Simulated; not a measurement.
# Zn12F23N, PBE: a self-consistent calculation at fixed positions

Program: an electronic-structure code (development build), plane waves with its own PAW datasets. The cell is a crystal's, with a point defect. It was generated, and needn't be a real material.

## Input

Lengths are in Å, energies in eV and positions fractional. Keys for the starting density, mixing and convergence are left out.

```yaml
crystal:
  lattice:
    - [4.69428713, 4.69428713, 0.0]
    - [-4.69428713, 4.69428713, 0.0]
    - [0.0, 0.0, 9.29468852]
  atoms:
    - { symbol: Zn, position: [0.0, 0.0, 0.0] }
    - { symbol: Zn, position: [0.0, 0.0, 0.333333333] }
    - { symbol: Zn, position: [0.0, 0.0, 0.666666667] }
    - { symbol: Zn, position: [0.5, 0.5, 0.0] }
    - { symbol: Zn, position: [0.5, 0.5, 0.333333333] }
    - { symbol: Zn, position: [0.5, 0.5, 0.666666667] }
    - { symbol: Zn, position: [0.5, 0.0, 0.166666667] }
    - { symbol: Zn, position: [0.5, 0.0, 0.5] }
    - { symbol: Zn, position: [0.5, 0.0, 0.833333333] }
    - { symbol: Zn, position: [0.0, 0.5, 0.166666667] }
    - { symbol: Zn, position: [0.0, 0.5, 0.5] }
    - { symbol: Zn, position: [0.0, 0.5, 0.833333333] }
    - { symbol: F, position: [0.304, 0.0, 0.0] }
    - { symbol: F, position: [0.304, 0.0, 0.333333333] }
    - { symbol: F, position: [0.304, 0.0, 0.666666667] }
    - { symbol: F, position: [0.804, 0.5, 0.0] }
    - { symbol: F, position: [0.804, 0.5, 0.333333333] }
    - { symbol: F, position: [0.804, 0.5, 0.666666667] }
    - { symbol: F, position: [0.696, 0.0, 0.0] }
    - { symbol: F, position: [0.696, 0.0, 0.333333333] }
    - { symbol: F, position: [0.696, 0.0, 0.666666667] }
    - { symbol: F, position: [0.196, 0.5, 0.0] }
    - { symbol: F, position: [0.196, 0.5, 0.333333333] }
    - { symbol: F, position: [0.196, 0.5, 0.666666667] }
    - { symbol: F, position: [0.5, 0.696, 0.166666667] }
    - { symbol: F, position: [0.5, 0.696, 0.5] }
    - { symbol: F, position: [0.5, 0.696, 0.833333333] }
    - { symbol: F, position: [0.0, 0.196, 0.166666667] }
    - { symbol: F, position: [0.0, 0.196, 0.5] }
    - { symbol: F, position: [0.0, 0.196, 0.833333333] }
    - { symbol: F, position: [0.5, 0.304, 0.166666667] }
    - { symbol: F, position: [0.5, 0.304, 0.5] }
    - { symbol: F, position: [0.5, 0.304, 0.833333333] }
    - { symbol: F, position: [0.0, 0.804, 0.166666667] }
    - { symbol: F, position: [0.0, 0.804, 0.5] }
    - { symbol: "N", position: [0.0, 0.804, 0.833333333], spin: 1.0 }
kpoints:
  mp_grid: { grid: [3, 3, 2], shift: [0.5, 0.5, 0.0] }
magnetization:
  spin_polarized: true
scf:
  occupations: { method: fermi_dirac }
hamiltonian:
  pseudopotentials: { kind: paw }
  xc: pbe
basis:
  ecutwfc: 420
```

## Result

- Free energy: -58815.4645 eV per cell, -1633.7629 eV per atom (its zero depends on the PAW datasets)
- Energy extrapolated to zero smearing: -58815.4120 eV per cell
- Valence electrons: 310
- k-points at the start of the run: 8
- Spin: collinear

Electrons near each atom are the smooth valence density's integral over a sphere (radii in Å: Zn 1.40, F 0.96, N 1.02). The spheres may overlap, only waves up to 11 Å⁻¹ are summed, and the values aren't ionic charges. The spin moments are the program's own, from other spheres that don't overlap.

| Atom | Electrons | Spin moment, μB |
|---|---|---|
| Zn 1 | 11.77 | 0.07 |
| Zn 2 | 11.69 | 0.00 |
| Zn 3 | 11.77 | 0.07 |
| Zn 4 | 11.69 | 0.00 |
| Zn 5 | 11.69 | 0.00 |
| Zn 6 | 11.69 | 0.00 |
| Zn 7 | 11.69 | 0.00 |
| Zn 8 | 11.69 | 0.00 |
| Zn 9 | 11.69 | 0.00 |
| Zn 10 | 11.69 | 0.00 |
| Zn 11 | 11.69 | 0.00 |
| Zn 12 | 11.80 | 0.05 |
| F 13 | 6.75 | 0.02 |
| F 14 | 6.75 | 0.00 |
| F 15 | 6.75 | 0.02 |
| F 16 | 6.75 | 0.01 |
| F 17 | 6.75 | 0.00 |
| F 18 | 6.75 | 0.01 |
| F 19 | 6.75 | 0.02 |
| F 20 | 6.75 | 0.00 |
| F 21 | 6.75 | 0.02 |
| F 22 | 6.75 | 0.01 |
| F 23 | 6.75 | 0.00 |
| F 24 | 6.75 | 0.01 |
| F 25 | 6.75 | 0.00 |
| F 26 | 6.75 | 0.00 |
| F 27 | 6.75 | 0.01 |
| F 28 | 6.75 | 0.00 |
| F 29 | 6.75 | 0.00 |
| F 30 | 6.75 | 0.03 |
| F 31 | 6.75 | 0.00 |
| F 32 | 6.75 | 0.00 |
| F 33 | 6.75 | 0.00 |
| F 34 | 6.75 | 0.01 |
| F 35 | 6.75 | 0.01 |
| N 36 | 4.52 | 1.20 |

Long-wave Fourier components of the smooth valence density, as its integral over the cell times exp(-iG·r), in electrons:

| h k l | d, Å | Re | Im |
|---|---|---|---|
| 0 0 1 | 9.295 | -1.00 | -1.74 |
| 0 1 0 | 6.639 | -0.72 | -1.92 |
| 1 0 0 | 6.639 | -2.04 | 0.00 |
| 0 1 1 | 5.402 | 1.34 | -1.59 |
| 0 1 -1 | 5.402 | -2.04 | -0.37 |
| 1 0 1 | 5.402 | -1.02 | -1.76 |
| 1 0 -1 | 5.402 | -1.02 | 1.76 |
| 1 1 0 | 4.694 | -0.71 | -1.93 |
| 1 -1 0 | 4.694 | -0.71 | 1.93 |
| 0 0 2 | 4.647 | 1.03 | -1.79 |
| 1 1 1 | 4.190 | 1.35 | -1.59 |
| 1 1 -1 | 4.190 | -2.05 | -0.38 |
| 1 -1 1 | 4.190 | -2.05 | 0.38 |
| 1 -1 -1 | 4.190 | 1.35 | 1.59 |

This state isn't known to be the ground state.
